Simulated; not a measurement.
# Te2La6Fe, r2SCAN with spin-orbit coupling: a self-consistent calculation at fixed positions

Program: an electronic-structure code (development build), plane waves with its own PAW datasets. The cell is a known structure type with other elements put in, then strained and with its atoms displaced. It was generated, and needn't be a real material.

## Input

Lengths are in Å, energies in eV and positions fractional. Keys for the starting density, mixing and convergence are left out.

```yaml
crystal:
  lattice:
    - [8.463242, -0.003254, -0.03909]
    - [-4.234439, 7.367367, 0.047705]
    - [-0.019036, 0.015835, 4.139472]
  atoms:
    - { symbol: Te, position: [0.345107, 0.670227, 0.025389] }
    - { symbol: Te, position: [0.675542, 0.343232, 0.969688] }
    - { symbol: La, position: [0.591807, 0.006111, 0.522019] }
    - { symbol: La, position: [0.410193, 0.407065, 0.522935] }
    - { symbol: La, position: [0.99371, 0.591655, 0.50407] }
    - { symbol: Fe, position: [0.014333, 0.988752, 0.473042] }
    - { symbol: La, position: [0.23294, 0.997957, 0.970882] }
    - { symbol: La, position: [0.759548, 0.759669, 0.052858] }
    - { symbol: La, position: [0.017446, 0.229026, 0.938397] }
kpoints:
  mp_grid: { grid: [3, 3, 4], shift: [0.5, 0.5, 0.0] }
magnetization:
  noncollinear: true
  spin_orbit: true
scf:
  occupations: { method: gaussian, width: 0.1406 }
hamiltonian:
  pseudopotentials: { kind: paw_fr }
  xc: r2scan
basis:
  ecutwfc: 500
```

## Result

- Free energy: -55961.2067 eV per cell, -6217.9119 eV per atom (its zero depends on the PAW datasets)
- Energy extrapolated to zero smearing: -55961.1583 eV per cell
- Valence electrons: 114
- k-points at the start of the run: 19
- Spin: spinor wavefunctions, with every site's spin moment under 0.01 μB

Electrons near each atom are the smooth valence density's integral over a sphere (radii in Å: Te 1.40, La 1.40, Fe 1.40). The spheres may overlap, only waves up to 11 Å⁻¹ are summed, and the values aren't ionic charges.

| Atom | Electrons |
|---|---|
| Te 1 | 14.29 |
| Te 2 | 14.31 |
| La 3 | 8.27 |
| La 4 | 8.30 |
| La 5 | 8.28 |
| Fe 6 | 15.79 |
| La 7 | 8.43 |
| La 8 | 8.39 |
| La 9 | 8.37 |

Long-wave Fourier components of the smooth valence density, as its integral over the cell times exp(-iG·r), in electrons:

| h k l | d, Å | Re | Im |
|---|---|---|---|
| 0 1 0 | 7.366 | 4.96 | 1.47 |
| 1 -1 0 | 7.340 | 7.32 | -3.10 |
| 1 0 0 | 7.336 | 4.84 | -0.92 |
| 1 -2 0 | 4.248 | 23.7 | -0.44 |
| 1 1 0 | 4.246 | 23.9 | -2.06 |
| 2 -1 0 | 4.231 | 25.6 | -7.29 |
| 0 0 1 | 4.139 | 9.31 | 1.44 |
| 0 2 0 | 3.683 | 6.87 | 1.66 |
| 2 -2 0 | 3.670 | 4.99 | -1.88 |
| 2 0 0 | 3.668 | 6.36 | -2.20 |
| 1 -1 -1 | 3.624 | -14.1 | 5.83 |
| 0 1 1 | 3.620 | -6.44 | -1.32 |
| 1 0 -1 | 3.611 | -13.5 | 2.05 |
| 1 0 1 | 3.599 | -14.8 | -0.46 |

A later search on this cell and these settings reached a lower state, so the state above isn't the ground state.
